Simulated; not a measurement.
# O6NiPr2Mo, r2SCAN: a self-consistent calculation at fixed positions

Program: an electronic-structure code (development build), plane waves with its own PAW datasets. The cell is a known structure type with other elements put in, then strained and with its atoms displaced. It was generated, and needn't be a real material.

## Input

Lengths are in Å, energies in eV and positions fractional. Keys for the starting density, mixing and convergence are left out.

```yaml
crystal:
  lattice:
    - [0.031078, 3.834068, 3.788447]
    - [3.974173, -0.013947, 3.833472]
    - [3.972919, 3.87784, -0.012694]
  atoms:
    - { symbol: O, position: [0.73707, 0.229122, 0.283027] }
    - { symbol: O, position: [0.232866, 0.801135, 0.241656] }
    - { symbol: O, position: [0.237297, 0.720635, 0.763116] }
    - { symbol: O, position: [0.728137, 0.266738, 0.800379] }
    - { symbol: O, position: [0.236187, 0.227006, 0.752246] }
    - { symbol: O, position: [0.781017, 0.722776, 0.248515] }
    - { symbol: Ni, position: [0.506599, 0.507686, 0.508786] }
    - { symbol: Pr, position: [0.222542, 0.242511, 0.276641] }
    - { symbol: Pr, position: [0.766063, 0.688767, 0.734743] }
    - { symbol: Mo, position: [0.001058, 0.996512, 0.006726] }
kpoints:
  mp_grid: { grid: [4, 4, 4], shift: [0.0, 0.0, 0.0] }
magnetization:
  spin_polarized: false
scf:
  occupations: { method: cold, width: 0.044 }
  lower_state_search: standard
hamiltonian:
  pseudopotentials: { kind: paw }
  xc: r2scan
basis:
  ecutwfc: 500
```

## Result

- Free energy: -28126.2976 eV per cell, -2812.6298 eV per atom (its zero depends on the PAW datasets)
- Energy extrapolated to zero smearing: -28126.2967 eV per cell
- Valence electrons: 94
- k-points at the start of the run: 36
- Spin: not polarised

Electrons near each atom are the smooth valence density's integral over a sphere (radii in Å: O 0.95, Ni 1.38, Pr 1.40, Mo 1.40). The spheres may overlap, only waves up to 11 Å⁻¹ are summed, and the values aren't ionic charges.

| Atom | Electrons |
|---|---|
| O 1 | 5.74 |
| O 2 | 5.85 |
| O 3 | 5.76 |
| O 4 | 5.86 |
| O 5 | 5.87 |
| O 6 | 5.84 |
| Ni 7 | 18.45 |
| Pr 8 | 10.35 |
| Pr 9 | 10.43 |
| Mo 10 | 14.36 |

Long-wave Fourier components of the smooth valence density, as its integral over the cell times exp(-iG·r), in electrons:

| h k l | d, Å | Re | Im |
|---|---|---|---|
| 0 1 0 | 4.502 | -7.48 | 0.04 |
| 0 0 1 | 4.500 | -6.22 | 0.33 |
| 1 1 1 | 4.479 | -1.51 | 2.46 |
| 1 0 0 | 4.432 | -1.67 | 0.59 |
| 0 1 1 | 3.958 | 19.6 | -6.44 |
| 1 0 1 | 3.862 | 19.5 | -3.04 |
| 1 1 0 | 3.817 | 19.7 | -4.47 |
| 1 1 2 | 2.775 | 21.4 | 2.87 |
| 1 2 1 | 2.759 | 19.5 | -6.58 |
| 1 -1 0 | 2.754 | 20.9 | -5.78 |
| 1 0 -1 | 2.736 | 20.7 | 1.73 |
| 0 1 -1 | 2.736 | 20.9 | 4.83 |
| 2 1 1 | 2.695 | 20.5 | 1.71 |
| 1 2 2 | 2.380 | -6.17 | 1.08 |

This state isn't known to be the ground state.
